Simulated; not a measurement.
# GdAg12, PBE: a self-consistent calculation at fixed positions

Program: an electronic-structure code (development build), plane waves with its own PAW datasets. The cell is a known structure type with other elements put in, then strained and with its atoms displaced. It was generated, and needn't be a real material.

## Input

Lengths are in Å, energies in eV and positions fractional. Keys for the starting density, mixing and convergence are left out.

```yaml
crystal:
  lattice:
    - [-0.00376, 0.055148, 5.612577]
    - [4.719706, -4.860942, 2.75317]
    - [4.783758, 4.921235, -2.75995]
  atoms:
    - { symbol: Gd, position: [0.990965, 0.00303, 0.984841] }
    - { symbol: Ag, position: [0.016231, 0.322311, 0.369536] }
    - { symbol: Ag, position: [0.412861, 0.613123, 0.377228] }
    - { symbol: Ag, position: [0.021024, 0.665771, 0.647882] }
    - { symbol: Ag, position: [0.584943, 0.388138, 0.619747] }
    - { symbol: Ag, position: [0.495469, 0.801498, 0.768066] }
    - { symbol: Ag, position: [0.271861, 0.270005, 0.782836] }
    - { symbol: Ag, position: [0.466818, 0.220303, 0.199945] }
    - { symbol: Ag, position: [0.704764, 0.791875, 0.206846] }
    - { symbol: Ag, position: [0.487911, 0.018331, 0.459704] }
    - { symbol: Ag, position: [0.505192, 0.471728, 0.954659] }
    - { symbol: Ag, position: [0.982039, 0.997073, 0.445023] }
    - { symbol: Ag, position: [0.033673, 0.48925, 0.006756] }
kpoints:
  mp_grid: { grid: [4, 3, 3], shift: [0.0, 0.5, 0.0] }
magnetization:
  spin_polarized: false
scf:
  occupations: { method: fermi_dirac }
  lower_state_search: "off"
hamiltonian:
  pseudopotentials: { kind: paw }
  xc: pbe
basis:
  ecutwfc: 420
```

## Result

- Free energy: -100409.4080 eV per cell, -7723.8006 eV per atom (its zero depends on the PAW datasets)
- Energy extrapolated to zero smearing: -100408.8806 eV per cell
- Valence electrons: 246
- k-points at the start of the run: 19
- Spin: not polarised

Electrons near each atom are the smooth valence density's integral over a sphere (radii in Å: Gd 1.40, Ag 1.40). The spheres may overlap, only waves up to 11 Å⁻¹ are summed, and the values aren't ionic charges.

| Atom | Electrons |
|---|---|
| Gd 1 | 15.69 |
| Ag 2 | 18.03 |
| Ag 3 | 18.11 |
| Ag 4 | 17.98 |
| Ag 5 | 18.20 |
| Ag 6 | 17.98 |
| Ag 7 | 18.34 |
| Ag 8 | 18.17 |
| Ag 9 | 18.09 |
| Ag 10 | 18.18 |
| Ag 11 | 18.33 |
| Ag 12 | 18.14 |
| Ag 13 | 18.15 |

Long-wave Fourier components of the smooth valence density, as its integral over the cell times exp(-iG·r), in electrons:

| h k l | d, Å | Re | Im |
|---|---|---|---|
| 0 0 1 | 6.877 | -15.4 | -2.63 |
| 0 1 0 | 6.792 | -15.8 | -7.79 |
| 0 1 -1 | 4.918 | -11.8 | 13.7 |
| 1 0 0 | 4.917 | -20.6 | -9.71 |
| 1 0 -1 | 4.835 | -10.8 | 2.50 |
| 1 1 -1 | 4.833 | -9.16 | -1.20 |
| 1 1 0 | 4.829 | -11.5 | 12.4 |
| 0 1 1 | 4.752 | -24.5 | -20.0 |
| 1 0 1 | 3.487 | 19.2 | -2.92 |
| 1 -1 0 | 3.467 | 28.9 | 8.88 |
| 0 0 2 | 3.439 | 6.86 | 18.0 |
| 1 1 -2 | 3.429 | 8.38 | -11.9 |
| 1 1 1 | 3.425 | -8.86 | 12.0 |
| 1 -1 -1 | 3.408 | 0.85 | 1.95 |

This state isn't known to be the ground state.
